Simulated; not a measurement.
# Na4HgB2, BLYP with spin-orbit coupling: a self-consistent calculation at fixed positions

Program: an electronic-structure code (development build), plane waves with its own PAW datasets. The cell is a known structure type with other elements put in, at an estimated volume. It was generated, and needn't be a real material.

## Input

Lengths are in Å, energies in eV and positions fractional. Keys for the starting density, mixing and convergence are left out.

```yaml
crystal:
  lattice:
    - [4.808092, 0.0, 0.0]
    - [-2.404046, 4.163934, 0.0]
    - [0.0, -2.775953, 8.143734]
  atoms:
    - { symbol: Na, position: [0.2075, 0.415, 0.6225] }
    - { symbol: Na, position: [0.7925, 0.585, 0.3775] }
    - { symbol: Hg, position: [0.0, 0.0, 0.0] }
    - { symbol: B, position: [0.0933, 0.1866, 0.2799] }
    - { symbol: B, position: [0.9067, 0.8134, 0.7201] }
    - { symbol: Na, position: [0.4019, 0.8038, 0.2057] }
    - { symbol: Na, position: [0.5981, 0.1962, 0.7943] }
kpoints:
  mp_grid: { grid: [5, 5, 3], shift: [0.0, 0.0, 0.0] }
magnetization:
  noncollinear: true
  spin_orbit: true
scf:
  occupations: { method: fermi_dirac, width: 0.036 }
hamiltonian:
  pseudopotentials: { kind: paw_fr }
  xc: blyp
basis:
  ecutwfc: 420
```

## Result

- Free energy: -20148.3641 eV per cell, -2878.3377 eV per atom (its zero depends on the PAW datasets)
- Energy extrapolated to zero smearing: -20148.3526 eV per cell
- Valence electrons: 62
- k-points at the start of the run: 24
- Spin: spinor wavefunctions, with every site's spin moment under 0.01 μB

Electrons near each atom are the smooth valence density's integral over a sphere (radii in Å: Na 1.40, Hg 1.40, B 1.15). The spheres may overlap, only waves up to 11 Å⁻¹ are summed, and the values aren't ionic charges.

| Atom | Electrons |
|---|---|
| Na 1 | 8.29 |
| Na 2 | 8.29 |
| Hg 3 | 18.71 |
| B 4 | 2.33 |
| B 5 | 2.33 |
| Na 6 | 8.29 |
| Na 7 | 8.29 |

Long-wave Fourier components of the smooth valence density, as its integral over the cell times exp(-iG·r), in electrons:

| h k l | d, Å | Re | Im |
|---|---|---|---|
| 0 0 1 | 8.144 | 10.1 | 0.00 |
| 0 1 -1 | 4.105 | 10.6 | 0.00 |
| 1 0 0 | 4.105 | 10.6 | 0.00 |
| 1 -1 0 | 4.105 | 10.6 | 0.00 |
| 0 0 2 | 4.072 | -0.51 | 0.00 |
| 0 1 0 | 3.941 | 8.74 | 0.00 |
| 1 0 -1 | 3.941 | 8.74 | 0.00 |
| 1 -1 1 | 3.941 | 8.74 | 0.00 |
| 0 1 -2 | 3.441 | 7.24 | 0.00 |
| 1 0 1 | 3.441 | 7.24 | 0.00 |
| 1 -1 -1 | 3.441 | 7.24 | 0.00 |
| 1 0 -2 | 3.169 | 36.9 | 0.00 |
| 1 -1 2 | 3.169 | 36.9 | 0.00 |
| 0 1 1 | 3.169 | 36.9 | 0.00 |

This state isn't known to be the ground state.
